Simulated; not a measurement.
# As4H12, PBE: a self-consistent calculation at fixed positions

Program: an electronic-structure code (development build), plane waves with its own PAW datasets. The cell is strained, with displaced atoms. It was generated, and needn't be a real material.

## Input

Lengths are in Å, energies in eV and positions fractional. Keys for the starting density, mixing and convergence are left out.

```yaml
crystal:
  lattice:
    - [6.352301, -0.073931, -0.003914]
    - [-0.073931, 6.351733, -0.028412]
    - [-0.003914, -0.028412, 6.332745]
  atoms:
    - { symbol: As, position: [0.249778, 0.246401, 0.251528] }
    - { symbol: As, position: [0.24795, 0.752339, 0.748394] }
    - { symbol: As, position: [0.751227, 0.754896, 0.25102] }
    - { symbol: As, position: [0.755434, 0.249119, 0.750618] }
    - { symbol: H, position: [0.187174, 0.499569, 0.999329] }
    - { symbol: H, position: [0.994566, 0.685653, 0.500473] }
    - { symbol: H, position: [0.815631, 0.499562, 0.998178] }
    - { symbol: H, position: [0.004227, 0.316501, 0.49895] }
    - { symbol: H, position: [0.000504, 0.182617, 0.500579] }
    - { symbol: H, position: [0.49858, 0.998208, 0.683837] }
    - { symbol: H, position: [0.000321, 0.814482, 0.498918] }
    - { symbol: H, position: [0.497622, 0.999452, 0.316638] }
    - { symbol: H, position: [0.316497, 0.50055, 0.999793] }
    - { symbol: H, position: [0.503162, 0.001694, 0.178588] }
    - { symbol: H, position: [0.68007, 0.499801, 0.00028] }
    - { symbol: H, position: [0.497536, 0.99914, 0.816037] }
kpoints:
  mp_grid: { grid: [3, 3, 3], shift: [0.0, 0.5, 0.0] }
magnetization:
  spin_polarized: false
scf:
  occupations: { method: fermi_dirac }
  lower_state_search: "off"
hamiltonian:
  pseudopotentials: { kind: paw }
  xc: pbe
basis:
  ecutwfc: 420
```

## Result

- Free energy: -19601.1162 eV per cell, -1225.0698 eV per atom (its zero depends on the PAW datasets)
- Energy extrapolated to zero smearing: -19600.9513 eV per cell
- Valence electrons: 72
- k-points at the start of the run: 14
- Spin: not polarised

Electrons near each atom are the smooth valence density's integral over a sphere (radii in Å: As 1.40, H 0.66). The spheres may overlap, only waves up to 11 Å⁻¹ are summed, and the values aren't ionic charges.

| Atom | Electrons |
|---|---|
| As 1 | 13.55 |
| As 2 | 13.56 |
| As 3 | 13.56 |
| As 4 | 13.57 |
| H 5 | 0.70 |
| H 6 | 0.71 |
| H 7 | 0.67 |
| H 8 | 0.68 |
| H 9 | 0.68 |
| H 10 | 0.69 |
| H 11 | 0.71 |
| H 12 | 0.66 |
| H 13 | 0.71 |
| H 14 | 0.66 |
| H 15 | 0.67 |
| H 16 | 0.69 |

Long-wave Fourier components of the smooth valence density, as its integral over the cell times exp(-iG·r), in electrons:

| h k l | d, Å | Re | Im |
|---|---|---|---|
| 1 0 0 | 6.351 | 0.73 | -0.04 |
| 0 1 0 | 6.350 | 1.00 | 0.01 |
| 0 0 1 | 6.333 | -0.29 | 0.03 |
| 1 -1 0 | 4.544 | -2.83 | 0.17 |
| 0 1 -1 | 4.504 | -2.89 | 0.26 |
| 1 0 -1 | 4.487 | -2.97 | -0.26 |
| 1 0 1 | 4.481 | -2.93 | 0.65 |
| 0 1 1 | 4.464 | -2.89 | -0.56 |
| 1 1 0 | 4.439 | -2.86 | -0.20 |
| 1 -1 1 | 3.701 | -0.25 | -44.8 |
| 1 -1 -1 | 3.682 | -0.04 | 44.8 |
| 1 1 -1 | 3.647 | -0.38 | -44.5 |
| 1 1 1 | 3.623 | 0.70 | 44.4 |
| 2 0 0 | 3.175 | -38.0 | 0.59 |

This state isn't known to be the ground state.
